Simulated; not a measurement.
# Ag2Se4Rb2, a composed functional: a self-consistent calculation at fixed positions

Program: an electronic-structure code (development build), plane waves with its own PAW datasets. The cell is a known structure type with other elements put in, then strained and with its atoms displaced. It was generated, and needn't be a real material.

## Input

Lengths are in Å, energies in eV and positions fractional. Keys for the starting density, mixing and convergence are left out.

```yaml
crystal:
  lattice:
    - [-0.13801, 6.666715, 0.002604]
    - [6.471914, -0.13801, -0.030665]
    - [3.194625, 3.262003, -6.007863]
  atoms:
    - { symbol: Ag, position: [0.003177, 0.997079, 0.005862] }
    - { symbol: Ag, position: [0.758203, 0.246307, 0.495273] }
    - { symbol: Se, position: [0.369721, 0.384032, 0.761569] }
    - { symbol: Se, position: [0.601494, 0.123077, 0.251147] }
    - { symbol: Se, position: [0.868389, 0.855609, 0.756575] }
    - { symbol: Se, position: [0.146964, 0.633024, 0.251158] }
    - { symbol: Rb, position: [0.497698, 0.500401, 0.001439] }
    - { symbol: Rb, position: [0.247127, 0.750725, 0.506351] }
kpoints:
  mp_grid: { grid: [2, 2, 2], shift: [0, 0, 0] }
magnetization:
  spin_polarized: false
scf:
  occupations: { method: fermi_dirac, width: 0.0486 }
hamiltonian:
  pseudopotentials: { kind: paw }
  xc: { preset: r2scan0, exx: 0.076 }
basis:
  ecutwfc: 500
```

## Result

The hybrid ran on the mesh above. Its free energy and density were then corrected to a 3×3×3 mesh, by adding the change that an r2SCAN run showed between the two meshes.

- Free energy: -43669.6950 eV per cell, -5458.7119 eV per atom (its zero depends on the PAW datasets)
- Valence electrons: 120
- k-points at the start of the run: 8
- Spin: not polarised

Electrons near each atom are the smooth valence density's integral over a sphere (radii in Å: Ag 1.40, Se 1.40, Rb 1.40). The spheres may overlap, only waves up to 11 Å⁻¹ are summed, and the values aren't ionic charges.

| Atom | Electrons |
|---|---|
| Ag 1 | 17.81 |
| Ag 2 | 17.80 |
| Se 3 | 14.93 |
| Se 4 | 14.94 |
| Se 5 | 14.93 |
| Se 6 | 14.94 |
| Rb 7 | 7.72 |
| Rb 8 | 7.71 |

Long-wave Fourier components of the smooth valence density, as its integral over the cell times exp(-iG·r), in electrons:

| h k l | d, Å | Re | Im |
|---|---|---|---|
| 0 0 1 | 5.994 | 1.44 | -0.96 |
| 1 0 0 | 5.824 | 7.84 | 6.55 |
| 1 0 1 | 5.822 | 6.28 | -8.32 |
| 0 1 1 | 5.714 | 7.06 | 6.85 |
| 0 1 0 | 5.670 | 9.01 | -7.12 |
| 1 -1 0 | 4.741 | 0.09 | 0.03 |
| 1 1 1 | 4.546 | -0.28 | -1.36 |
| 1 -1 -1 | 3.732 | 41.4 | -50.0 |
| 1 -1 1 | 3.705 | 39.9 | 47.1 |
| 1 1 2 | 3.633 | 36.7 | -49.1 |
| 1 1 0 | 3.611 | 37.0 | 47.7 |
| 1 0 -1 | 3.427 | 9.70 | -11.4 |
| 1 0 2 | 3.426 | 11.4 | 9.40 |
| 0 1 2 | 3.414 | 11.7 | -12.2 |

This state isn't known to be the ground state.
